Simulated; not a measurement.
# O3PbTi, a composed functional: a self-consistent calculation at fixed positions

Program: an electronic-structure code (development build), plane waves with its own PAW datasets. The cell is strained, with displaced atoms. It was generated, and needn't be a real material.

## Input

Lengths are in Å, energies in eV and positions fractional. Keys for the starting density, mixing and convergence are left out.

```yaml
crystal:
  lattice:
    - [4.0275073, 0.03961916, 0.04100407]
    - [0.03961916, 3.98619912, 0.01883656]
    - [0.04342929, 0.01995066, 4.1302872]
  atoms:
    - { symbol: O, position: [0.50133385, 0.99297299, 0.63434452] }
    - { symbol: O, position: [0.99582645, 0.52312468, 0.6131638] }
    - { symbol: O, position: [0.51166177, 0.5046258, 0.14706795] }
    - { symbol: Pb, position: [0.02513702, 0.00451652, 0.99181568] }
    - { symbol: Ti, position: [0.49330784, 0.4899801, 0.54328155], spin: 1.0 }
kpoints:
  mp_grid: { grid: [3, 3, 3], shift: [0, 0, 0] }
magnetization:
  spin_polarized: true
scf:
  occupations: { method: fermi_dirac, width: 0.1035 }
hamiltonian:
  pseudopotentials: { kind: paw }
  xc:
    exchange: pbe
    correlation: pbe
    exx: { coeff: 0.181, omega: 0.324 }
basis:
  ecutwfc: 420
```

## Result

The hybrid ran on the mesh above. Its free energy and density were then corrected to a 5×5×4 mesh, by adding the change that a PBE run showed between the two meshes.

- Free energy: -16113.7959 eV per cell, -3222.7592 eV per atom (its zero depends on the PAW datasets)
- Valence electrons: 44
- k-points at the start of the run: 14
- Spin: collinear, with every site's spin moment under 0.01 μB

Electrons near each atom are the smooth valence density's integral over a sphere (radii in Å: O 0.95, Pb 1.40, Ti 1.40). The spheres may overlap, only waves up to 11 Å⁻¹ are summed, and the values aren't ionic charges.

| Atom | Electrons |
|---|---|
| O 1 | 5.71 |
| O 2 | 5.70 |
| O 3 | 5.81 |
| Pb 4 | 11.81 |
| Ti 5 | 12.20 |

Long-wave Fourier components of the smooth valence density, as the integral over the cell of the density times exp(-iG·r), in electrons:

| h k l | d, Å | Re | Im |
|---|---|---|---|
| 0 0 1 | 4.130 | -3.15 | 5.93 |
| 1 0 0 | 4.026 | -4.41 | -1.28 |
| 0 1 0 | 3.986 | -4.25 | 0.32 |
| 1 0 1 | 2.913 | 11.1 | 0.83 |
| 0 1 1 | 2.881 | 11.2 | 2.13 |
| 1 1 0 | 2.861 | 9.39 | -0.66 |
| 0 1 -1 | 2.855 | 11.8 | -2.77 |
| 1 0 -1 | 2.854 | 10.3 | -2.30 |
| 1 -1 0 | 2.805 | 9.36 | -1.73 |
| 1 1 1 | 2.375 | 6.90 | -8.56 |
| 1 -1 1 | 2.329 | 7.53 | -6.62 |
| 1 1 -1 | 2.329 | 7.91 | 4.23 |
| 1 -1 -1 | 2.312 | 7.03 | 5.90 |
| 0 0 2 | 2.065 | 7.90 | -11.4 |

This state isn't known to be the ground state. A hybrid can settle in a wrong state on a partly filled d or f shell, so these values are doubtful.
